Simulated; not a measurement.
# K2Cr2O6, r2SCAN +U: a self-consistent calculation at fixed positions

Program: an electronic-structure code (development build), plane waves with its own PAW datasets. The cell is a known structure type with other elements put in, at an estimated volume. It was generated, and needn't be a real material.

## Input

Lengths are in Å, energies in eV and positions fractional. Keys for the starting density, mixing and convergence are left out.

```yaml
crystal:
  lattice:
    - [-3.79113538, 2.76318042, 2.78359055]
    - [0.0, -2.76318042, 2.78359055]
    - [-3.79113538, -2.76318042, -2.78359055]
  atoms:
    - { symbol: K, position: [0.01368, 0.02736, 0.98632] }
    - { symbol: K, position: [0.51368, 0.02736, 0.48632] }
    - { symbol: Cr, position: [0.00285, 0.5057, 0.49715] }
    - { symbol: Cr, position: [0.50285, 0.5057, 0.99715] }
    - { symbol: O, position: [0.27435, 0.5487, 0.72565] }
    - { symbol: O, position: [0.77435, 0.5487, 0.22565] }
    - { symbol: O, position: [0.02015, 0.0581, 0.47985] }
    - { symbol: O, position: [0.52015, 0.0581, 0.97985] }
    - { symbol: O, position: [0.27905, 0.5403, 0.22095] }
    - { symbol: O, position: [0.77905, 0.5403, 0.72095] }
kpoints:
  mp_grid: { grid: [4, 5, 4], shift: [0.0, 0.0, 0.0] }
magnetization:
  spin_polarized: true
scf:
  occupations: { method: cold, width: 0.0223 }
hamiltonian:
  pseudopotentials: { kind: paw }
  xc: r2scan
  hubbard:
    projectors: all-electron-ortho-atomic
    sites: [{ species: Cr, l: d, u_eff: 5.49 }]
basis:
  ecutwfc: 500
```

## Result

- Free energy: -13254.1548 eV per cell, -1325.4155 eV per atom (its zero depends on the PAW datasets)
- Energy extrapolated to zero smearing: -13254.1547 eV per cell
- Valence electrons: 82
- k-points at the start of the run: 27
- Spin: collinear
- Total spin moment of the cell: about 2.0 μB

Electrons near each atom are the smooth valence density's integral over a sphere (radii in Å: K 1.40, Cr 1.40, O 0.95). The spheres may overlap, only waves up to 11 Å⁻¹ are summed, and the values aren't ionic charges. The spin moments are the program's own, from other spheres that don't overlap.

| Atom | Electrons | Spin moment, μB |
|---|---|---|
| K 1 | 7.95 | 0.00 |
| K 2 | 7.95 | 0.00 |
| Cr 3 | 14.72 | 2.00 |
| Cr 4 | 14.72 | 2.00 |
| O 5 | 5.68 | -0.41 |
| O 6 | 5.68 | -0.41 |
| O 7 | 5.65 | -0.48 |
| O 8 | 5.65 | -0.48 |
| O 9 | 5.65 | -0.49 |
| O 10 | 5.65 | -0.49 |

Long-wave Fourier components of the smooth valence density, as its integral over the cell times exp(-iG·r), in electrons:

| h k l | d, Å | Re | Im |
|---|---|---|---|
| 0 1 0 | 3.922 | -18.9 | 0.58 |
| 1 0 -1 | 3.922 | -18.9 | 0.59 |
| 1 0 1 | 3.791 | -18.8 | 0.00 |
| 1 1 -1 | 2.784 | 19.6 | 0.56 |
| 1 -1 -1 | 2.763 | 18.6 | 0.00 |
| 0 0 2 | 2.726 | 18.4 | -1.34 |
| 1 1 1 | 2.726 | 18.4 | 1.34 |
| 1 -1 1 | 2.726 | 18.4 | -1.34 |
| 2 0 0 | 2.726 | 18.4 | 1.34 |
| 0 1 -2 | 2.244 | 9.03 | -13.6 |
| 2 1 0 | 2.244 | 9.03 | -13.6 |
| 0 1 2 | 2.233 | 13.1 | 0.00 |
| 2 -1 0 | 2.233 | 13.1 | 0.00 |
| 0 2 0 | 1.961 | 32.1 | -12.8 |

This state isn't known to be the ground state.
